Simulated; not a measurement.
# Tm2Li4, PBE: a self-consistent calculation at fixed positions

Program: an electronic-structure code (development build), plane waves with its own PAW datasets. The cell is a known structure type with other elements put in, at an estimated volume. It was generated, and needn't be a real material.

## Input

Lengths are in Å, energies in eV and positions fractional. Keys for the starting density, mixing and convergence are left out.

```yaml
crystal:
  lattice:
    - [2.27273776, 3.93649655, 0.0]
    - [6.81821129, -3.93649655, 0.0]
    - [0.0, 0.0, 2.93793798]
  atoms:
    - { symbol: Tm, position: [0.0, 0.0, 0.0], spin: 2.0 }
    - { symbol: Tm, position: [0.5, 0.5, 0.0], spin: -2.0 }
    - { symbol: Li, position: [0.0, 0.3333, 0.5] }
    - { symbol: Li, position: [0.5, 0.8333, 0.5] }
    - { symbol: Li, position: [0.49995, 0.16665, 0.5] }
    - { symbol: Li, position: [0.99995, 0.66665, 0.5] }
kpoints:
  mp_grid: { grid: [4, 3, 6], shift: [0.0, 0.5, 0.5] }
magnetization:
  spin_polarized: true
scf:
  occupations: { method: fermi_dirac }
hamiltonian:
  pseudopotentials: { kind: paw }
  xc: pbe
basis:
  ecutwfc: 420
```

## Result

- Free energy: -26639.7049 eV per cell, -4439.9508 eV per atom (its zero depends on the PAW datasets)
- Energy extrapolated to zero smearing: -26639.4491 eV per cell
- Valence electrons: 58
- k-points at the start of the run: 21
- Spin: collinear
- Total spin moment of the cell: about 0.0 μB

Electrons near each atom are the smooth valence density's integral over a sphere (radii in Å: Tm 1.40, Li 1.40). The spheres may overlap, only waves up to 11 Å⁻¹ are summed, and the values aren't ionic charges. The spin moments are the program's own, from other spheres that don't overlap.

| Atom | Electrons | Spin moment, μB |
|---|---|---|
| Tm 1 | 20.98 | 1.27 |
| Tm 2 | 20.98 | -1.27 |
| Li 3 | 2.92 | 0.00 |
| Li 4 | 2.92 | 0.00 |
| Li 5 | 2.92 | 0.00 |
| Li 6 | 2.92 | 0.00 |

Long-wave Fourier components of the smooth valence density, as its integral over the cell times exp(-iG·r), in electrons:

| h k l | d, Å | Re | Im |
|---|---|---|---|
| 1 1 0 | 3.937 | 31.6 | 0.00 |
| 1 -1 0 | 3.937 | 31.6 | 0.00 |
| 0 2 0 | 3.937 | 31.6 | 0.00 |
| 0 0 1 | 2.938 | 23.6 | 0.00 |
| 1 1 1 | 2.354 | 30.0 | 0.00 |
| 1 1 -1 | 2.354 | 30.0 | 0.00 |
| 1 -1 1 | 2.354 | 30.0 | 0.00 |
| 1 -1 -1 | 2.354 | 30.0 | 0.00 |
| 0 2 1 | 2.354 | 30.0 | 0.00 |
| 0 2 -1 | 2.354 | 30.0 | 0.00 |
| 2 0 0 | 2.273 | 32.4 | 0.00 |
| 1 3 0 | 2.273 | 32.4 | 0.00 |
| 1 -3 0 | 2.273 | 32.4 | 0.00 |
| 2 2 0 | 1.968 | 20.1 | 0.00 |

This state isn't known to be the ground state. An open f shell has many self-consistent states, and a run often ends in a higher one.
